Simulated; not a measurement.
# NiCr2S4, r2SCAN +U with spin-orbit coupling: a self-consistent calculation at fixed positions

Program: an electronic-structure code (development build), plane waves with its own PAW datasets. The cell is strained, with displaced atoms. It was generated, and needn't be a real material.

## Input

Lengths are in Å, energies in eV and positions fractional. Keys for the starting density, mixing and convergence are left out.

```yaml
crystal:
  lattice:
    - [0.021722, 3.519002, -0.009647]
    - [5.922197, 0.037728, -0.068012]
    - [-2.784709, 1.756995, -5.527395]
  atoms:
    - { symbol: Ni, position: [0.441677, 0.502996, 0.007475], spin: 2, spin_axis: [-0.3245, -0.9116, 0.25238] }
    - { symbol: Cr, position: [0.193768, 0.74798, 0.531547], spin: 3, spin_axis: [-0.3245, -0.9116, 0.25238] }
    - { symbol: Cr, position: [0.752925, 0.233541, 0.498631], spin: 3, spin_axis: [-0.3245, -0.9116, 0.25238] }
    - { symbol: S, position: [0.902372, 0.48657, 0.251085] }
    - { symbol: S, position: [0.110083, 0.520173, 0.735958] }
    - { symbol: S, position: [0.377535, 0.950318, 0.217309] }
    - { symbol: S, position: [0.601535, 0.060198, 0.765954] }
kpoints:
  mp_grid: { grid: [5, 4, 3], shift: [0.0, 0.0, 0.5] }
magnetization:
  noncollinear: true
  spin_orbit: true
scf:
  occupations: { method: gaussian, width: 0.1201 }
hamiltonian:
  pseudopotentials: { kind: paw_fr }
  xc: r2scan
  hubbard:
    projectors: all-electron-ortho-atomic
    sites:
      - { species: Cr, l: d, u_eff: 4.79 }
      - { species: Ni, l: d, u_eff: 1.72 }
basis:
  ecutwfc: 500
```

## Result

- Free energy: -16228.5769 eV per cell, -2318.3681 eV per atom (its zero depends on the PAW datasets)
- Energy extrapolated to zero smearing: -16228.5764 eV per cell
- Valence electrons: 70
- k-points at the start of the run: 60
- Spin: spinor wavefunctions
- Total spin moment of the cell: about (-2.6, -7.3, 2.0) μB

Electrons near each atom are the smooth valence density's integral over a sphere (radii in Å: Ni 1.38, Cr 1.40, S 1.32). The spheres may overlap, only waves up to 11 Å⁻¹ are summed, and the values aren't ionic charges. The spin moments are the program's own, under a smooth weight round each atom that overlaps its neighbours', so an atom can show some of a neighbour's spin and they needn't add up to the total.

| Atom | Electrons | Spin moment (x, y, z), μB |
|---|---|---|
| Ni 1 | 17.65 | -0.43, -1.22, 0.34 |
| Cr 2 | 13.31 | -1.03, -2.91, 0.81 |
| Cr 3 | 13.27 | -1.02, -2.88, 0.80 |
| S 4 | 5.59 | -0.01, -0.03, 0.01 |
| S 5 | 5.61 | -0.02, -0.05, 0.01 |
| S 6 | 5.34 | 0.06, 0.16, -0.04 |
| S 7 | 5.47 | 0.04, 0.12, -0.03 |

Eigenvalues of the Hubbard occupation matrices (spin and orbital together):

- Ni 1 3d: 0.26 0.33 0.97 0.98 0.98 0.99 0.99 0.99 0.99 0.99
- Cr 2 3d: 0.04 0.05 0.05 0.15 0.19 0.58 0.61 0.99 0.99 0.99
- Cr 3 3d: 0.04 0.05 0.06 0.17 0.20 0.57 0.59 0.99 0.99 0.99

Long-wave Fourier components of the smooth valence density, as the integral over the cell of the density times exp(-iG·r), in electrons:

| h k l | d, Å | Re | Im |
|---|---|---|---|
| 0 0 1 | 5.554 | -6.71 | 1.53 |
| 0 1 0 | 5.314 | -15.4 | 0.27 |
| 0 1 -1 | 5.135 | -15.0 | -0.17 |
| 1 0 1 | 3.360 | -16.2 | -5.16 |
| 1 0 0 | 3.349 | -9.25 | -4.98 |
| 0 1 1 | 3.199 | -14.2 | 1.07 |
| 0 1 -2 | 3.082 | -16.6 | -1.59 |
| 1 1 0 | 3.041 | 24.3 | 9.02 |
| 1 -1 1 | 3.008 | 26.2 | 4.30 |
| 0 2 -1 | 2.959 | 27.5 | 4.41 |
| 0 0 2 | 2.777 | 21.0 | -5.40 |
| 1 1 1 | 2.697 | -11.7 | 1.28 |
| 1 -1 0 | 2.663 | -12.4 | 2.67 |
| 0 2 0 | 2.657 | 2.96 | -2.90 |

This state isn't known to be the ground state.
